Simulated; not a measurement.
# Si4N3O2, PBE: a self-consistent calculation at fixed positions

Program: an electronic-structure code (development build), plane waves with its own PAW datasets. The cell is a crystal's, with a point defect. It was generated, and needn't be a real material.

## Input

Lengths are in Å, energies in eV and positions fractional. Keys for the starting density, mixing and convergence are left out.

```yaml
crystal:
  lattice:
    - [4.439198, 2.815085, 0.146577]
    - [4.410569, -2.768551, 0.051509]
    - [-0.108651, -0.084757, -4.816411]
  atoms:
    - { symbol: Si, position: [0.313198, 0.026555, 0.618] }
    - { symbol: Si, position: [0.685864, 0.976865, 0.088005] }
    - { symbol: Si, position: [0.984126, 0.696012, 0.573862] }
    - { symbol: Si, position: [0.027737, 0.336233, 0.091328] }
    - { symbol: "N", position: [0.309141, 0.064503, 0.23839] }
    - { symbol: "N", position: [0.945108, 0.645712, 0.287236] }
    - { symbol: "N", position: [0.024004, 0.350245, 0.746946] }
    - { symbol: O, position: [0.267222, 0.734681, 0.772117] }
    - { symbol: O, position: [0.692784, 0.280575, 0.219987] }
kpoints:
  mp_grid: { grid: [4, 4, 4], shift: [0.0, 0.0, 0.5] }
magnetization:
  spin_polarized: false
scf:
  occupations: { method: fermi_dirac }
  lower_state_search: "off"
hamiltonian:
  pseudopotentials: { kind: paw }
  xc: pbe
basis:
  ecutwfc: 420
```

## Result

- Free energy: -4830.5671 eV per cell, -536.7297 eV per atom (its zero depends on the PAW datasets)
- Energy extrapolated to zero smearing: -4830.5093 eV per cell
- Valence electrons: 43
- k-points at the start of the run: 32
- Spin: not polarised

Electrons near each atom are the smooth valence density's integral over a sphere (radii in Å: Si 1.40, N 1.02, O 0.95). The spheres may overlap, only waves up to 11 Å⁻¹ are summed, and the values aren't ionic charges.

| Atom | Electrons |
|---|---|
| Si 1 | 4.20 |
| Si 2 | 4.14 |
| Si 3 | 5.52 |
| Si 4 | 5.38 |
| N 5 | 5.11 |
| N 6 | 5.49 |
| N 7 | 5.16 |
| O 8 | 5.69 |
| O 9 | 5.68 |

Long-wave Fourier components of the smooth valence density, as its integral over the cell times exp(-iG·r), in electrons:

| h k l | d, Å | Re | Im |
|---|---|---|---|
| 0 0 1 | 4.811 | 1.12 | -4.00 |
| 1 0 0 | 4.739 | 6.90 | -3.68 |
| 0 1 0 | 4.700 | -0.31 | -1.58 |
| 1 1 0 | 4.421 | -3.39 | -2.57 |
| 1 0 -1 | 3.469 | -10.2 | -1.44 |
| 0 1 1 | 3.370 | -5.00 | -5.15 |
| 0 1 -1 | 3.353 | 6.33 | -0.07 |
| 1 1 -1 | 3.330 | -1.13 | -3.72 |
| 1 0 1 | 3.290 | 6.72 | 3.46 |
| 1 1 1 | 3.185 | 4.79 | 2.48 |
| 1 -1 0 | 2.791 | -11.0 | -4.98 |
| 2 1 0 | 2.616 | -10.9 | 1.31 |
| 1 2 0 | 2.596 | -5.04 | -1.07 |
| 1 -1 -1 | 2.450 | 9.09 | 2.67 |

This state isn't known to be the ground state.
